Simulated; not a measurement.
# Cl6Cs2Ag2, PBE: a self-consistent calculation at fixed positions

Program: an electronic-structure code (development build), plane waves with its own PAW datasets. The cell is strained, with displaced atoms. It was generated, and needn't be a real material.

## Input

Lengths are in Å, energies in eV and positions fractional. Keys for the starting density, mixing and convergence are left out.

```yaml
crystal:
  lattice:
    - [-0.027795, 7.134233, -0.081315]
    - [7.286482, -0.027795, 0.218251]
    - [3.465798, 3.614152, -5.436988]
  atoms:
    - { symbol: Cl, position: [0.223858, 0.195306, 0.967712] }
    - { symbol: Cl, position: [0.217288, 0.773968, 0.013139] }
    - { symbol: Cl, position: [0.812828, 0.786098, 0.951411] }
    - { symbol: Cl, position: [0.753217, 0.193746, 0.036494] }
    - { symbol: Cs, position: [0.741163, 0.235248, 0.500564] }
    - { symbol: Cs, position: [0.251555, 0.740223, 0.534726] }
    - { symbol: Ag, position: [0.498512, 0.52619, 0.943901] }
    - { symbol: Ag, position: [0.017493, 0.014416, 0.982026] }
    - { symbol: Cl, position: [0.253118, 0.271286, 0.450489] }
    - { symbol: Cl, position: [0.727917, 0.67962, 0.57507] }
kpoints:
  mp_grid: { grid: [3, 3, 4], shift: [0.5, 0.5, 0.5] }
magnetization:
  spin_polarized: false
scf:
  occupations: { method: methfessel_paxton, width: 0.0191 }
  lower_state_search: "off"
hamiltonian:
  pseudopotentials: { kind: paw }
  xc: pbe
basis:
  ecutwfc: 420
```

## Result

- Free energy: -33007.2400 eV per cell, -3300.7240 eV per atom (its zero depends on the PAW datasets)
- Energy extrapolated to zero smearing: -33007.2400 eV per cell
- Valence electrons: 98
- k-points at the start of the run: 18
- Spin: not polarised

Electrons near each atom are the smooth valence density's integral over a sphere (radii in Å: Cl 1.28, Cs 1.40, Ag 1.40). The spheres may overlap, only waves up to 11 Å⁻¹ are summed, and the values aren't ionic charges.

| Atom | Electrons |
|---|---|
| Cl 1 | 6.77 |
| Cl 2 | 6.26 |
| Cl 3 | 6.23 |
| Cl 4 | 6.24 |
| Cs 5 | 6.69 |
| Cs 6 | 6.69 |
| Ag 7 | 18.20 |
| Ag 8 | 18.84 |
| Cl 9 | 6.17 |
| Cl 10 | 6.47 |

Long-wave Fourier components of the smooth valence density, as its integral over the cell times exp(-iG·r), in electrons:

| h k l | d, Å | Re | Im |
|---|---|---|---|
| 0 1 0 | 6.241 | 3.25 | 1.23 |
| 1 0 1 | 6.045 | 4.01 | -5.65 |
| 1 0 0 | 5.924 | 3.02 | -2.28 |
| 0 1 1 | 5.908 | 2.08 | -2.00 |
| 0 0 1 | 5.497 | 31.2 | 10.9 |
| 1 -1 0 | 5.111 | 31.7 | 0.28 |
| 1 1 1 | 5.077 | 32.9 | 1.92 |
| 1 -1 1 | 3.856 | 29.0 | 10.7 |
| 1 1 0 | 3.778 | 29.6 | -3.90 |
| 1 1 2 | 3.683 | 27.7 | 1.83 |
| 1 -1 -1 | 3.640 | 26.9 | -8.67 |
| 0 2 1 | 3.638 | 29.7 | -1.45 |
| 2 0 1 | 3.566 | 27.4 | 3.01 |
| 0 1 -1 | 3.354 | 12.2 | 5.54 |

This state isn't known to be the ground state.
